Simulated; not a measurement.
# Nb4I4, PBE: a self-consistent calculation at fixed positions

Program: an electronic-structure code (development build), plane waves with its own PAW datasets. The cell is a known structure type with other elements put in, at an estimated volume. It was generated, and needn't be a real material.

## Input

Lengths are in Å, energies in eV and positions fractional. Keys for the starting density, mixing and convergence are left out.

```yaml
crystal:
  lattice:
    - [4.328123, 0.0, 0.0]
    - [0.0, 4.328123, 0.0]
    - [0.0, 0.0, 13.660948]
  atoms:
    - { symbol: Nb, position: [0.0, 0.0, 0.0] }
    - { symbol: Nb, position: [0.5, 0.0, 0.5] }
    - { symbol: Nb, position: [0.5, 0.5, 0.0] }
    - { symbol: Nb, position: [0.0, 0.5, 0.5] }
    - { symbol: I, position: [0.25, 0.25, 0.153] }
    - { symbol: I, position: [0.25, 0.25, 0.653] }
    - { symbol: I, position: [0.75, 0.75, 0.347] }
    - { symbol: I, position: [0.75, 0.75, 0.847] }
kpoints:
  mp_grid: { grid: [4, 4, 2], shift: [0.5, 0.5, 0.0] }
magnetization:
  spin_polarized: false
scf:
  occupations: { method: fermi_dirac, width: 0.0423 }
  lower_state_search: "off"
hamiltonian:
  pseudopotentials: { kind: paw }
  xc: pbe
basis:
  ecutwfc: 420
```

## Result

- Free energy: -48254.1154 eV per cell, -6031.7644 eV per atom (its zero depends on the PAW datasets)
- Energy extrapolated to zero smearing: -48254.0773 eV per cell
- Valence electrons: 120
- k-points at the start of the run: 6
- Spin: not polarised

Electrons near each atom are the smooth valence density's integral over a sphere (radii in Å: Nb 1.40, I 1.40). The spheres may overlap, only waves up to 11 Å⁻¹ are summed, and the values aren't ionic charges.

| Atom | Electrons |
|---|---|
| Nb 1 | 11.33 |
| Nb 2 | 11.33 |
| Nb 3 | 11.33 |
| Nb 4 | 11.33 |
| I 5 | 15.26 |
| I 6 | 15.26 |
| I 7 | 15.26 |
| I 8 | 15.26 |

Long-wave Fourier components of the smooth valence density, as its integral over the cell times exp(-iG·r), in electrons:

| h k l | d, Å | Re | Im |
|---|---|---|---|
| 0 0 2 | 6.830 | 24.2 | 0.00 |
| 0 1 2 | 3.656 | -44.0 | 0.00 |
| 0 1 -2 | 3.656 | 44.0 | 0.00 |
| 1 0 2 | 3.656 | -44.0 | 0.00 |
| 1 0 -2 | 3.656 | 44.0 | 0.00 |
| 0 0 4 | 3.415 | -3.18 | 0.00 |
| 1 1 0 | 3.060 | -41.2 | 0.00 |
| 1 -1 0 | 3.060 | 41.2 | 0.00 |
| 1 1 1 | 2.986 | 26.8 | 0.00 |
| 1 1 -1 | 2.986 | 26.8 | 0.00 |
| 1 -1 1 | 2.986 | 26.8 | 0.00 |
| 1 -1 -1 | 2.986 | 26.8 | 0.00 |
| 1 1 2 | 2.793 | 12.9 | 0.00 |
| 1 1 -2 | 2.793 | 12.9 | 0.00 |

This state isn't known to be the ground state.
